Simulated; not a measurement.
# BaCeO3, PBE +U: a self-consistent calculation at fixed positions

Program: an electronic-structure code (development build), plane waves with its own PAW datasets. The cell is strained, with displaced atoms. It was generated, and needn't be a real material.

## Input

Lengths are in Å, energies in eV and positions fractional. Keys for the starting density, mixing and convergence are left out.

```yaml
crystal:
  lattice:
    - [4.201827, -0.102899, -0.052583]
    - [-0.102899, 4.302466, 0.014084]
    - [-0.052583, 0.014084, 4.144377]
  atoms:
    - { symbol: Ba, position: [0.047813, 0.018736, 0.026397] }
    - { symbol: Ce, position: [0.526787, 0.504914, 0.515293] }
    - { symbol: O, position: [0.449933, 0.523091, 0.019779] }
    - { symbol: O, position: [0.00231, 0.428557, 0.474441] }
    - { symbol: O, position: [0.496646, 0.973659, 0.472958] }
kpoints:
  mp_grid: { grid: [4, 4, 4], shift: [0.0, 0.5, 0.5] }
magnetization:
  spin_polarized: true
scf:
  occupations: { method: fermi_dirac, width: 0.0156 }
hamiltonian:
  pseudopotentials: { kind: paw }
  xc: pbe
  hubbard:
    projectors: all-electron-ortho-atomic
    sites: [{ species: Ce, l: f, u_eff: 5.36 }]
    double_counting: amf
basis:
  ecutwfc: 420
```

## Result

- Free energy: -14234.4285 eV per cell, -2846.8857 eV per atom (its zero depends on the PAW datasets)
- Energy extrapolated to zero smearing: -14234.4285 eV per cell
- Valence electrons: 40
- k-points at the start of the run: 32
- Spin: collinear, with every site's spin moment under 0.01 μB

Electrons near each atom are the smooth valence density's integral over a sphere (radii in Å: Ba 1.40, Ce 1.40, O 0.95). The spheres may overlap, only waves up to 11 Å⁻¹ are summed, and the values aren't ionic charges.

| Atom | Electrons |
|---|---|
| Ba 1 | 7.43 |
| Ce 2 | 10.16 |
| O 3 | 5.78 |
| O 4 | 5.77 |
| O 5 | 5.75 |

Eigenvalues of the Hubbard occupation matrices (spin up; spin down):

- Ce 2 4f: 0.01 0.04 0.04 0.05 0.12 0.14 0.15; 0.01 0.04 0.04 0.05 0.12 0.14 0.15

Long-wave Fourier components of the smooth valence density, as the integral over the cell of the density times exp(-iG·r), in electrons:

| h k l | d, Å | Re | Im |
|---|---|---|---|
| 0 1 0 | 4.299 | -6.51 | -1.12 |
| 1 0 0 | 4.197 | -6.81 | -2.30 |
| 0 0 1 | 4.143 | -6.85 | -2.64 |
| 1 -1 0 | 3.078 | 3.76 | 3.50 |
| 0 1 1 | 2.992 | 2.92 | 0.79 |
| 1 0 -1 | 2.986 | 3.88 | -2.62 |
| 0 1 -1 | 2.975 | 3.23 | 1.89 |
| 1 1 0 | 2.933 | 3.35 | -4.23 |
| 1 0 1 | 2.913 | 2.76 | -3.30 |
| 1 -1 -1 | 2.498 | 9.41 | -1.27 |
| 1 -1 1 | 2.445 | 10.3 | 0.21 |
| 1 1 -1 | 2.409 | 10.2 | 2.00 |
| 1 1 1 | 2.379 | 9.41 | 3.39 |
| 0 2 0 | 2.149 | 11.8 | 2.35 |

This state isn't known to be the ground state. An open f shell has many self-consistent states, and a run often ends in a higher one.
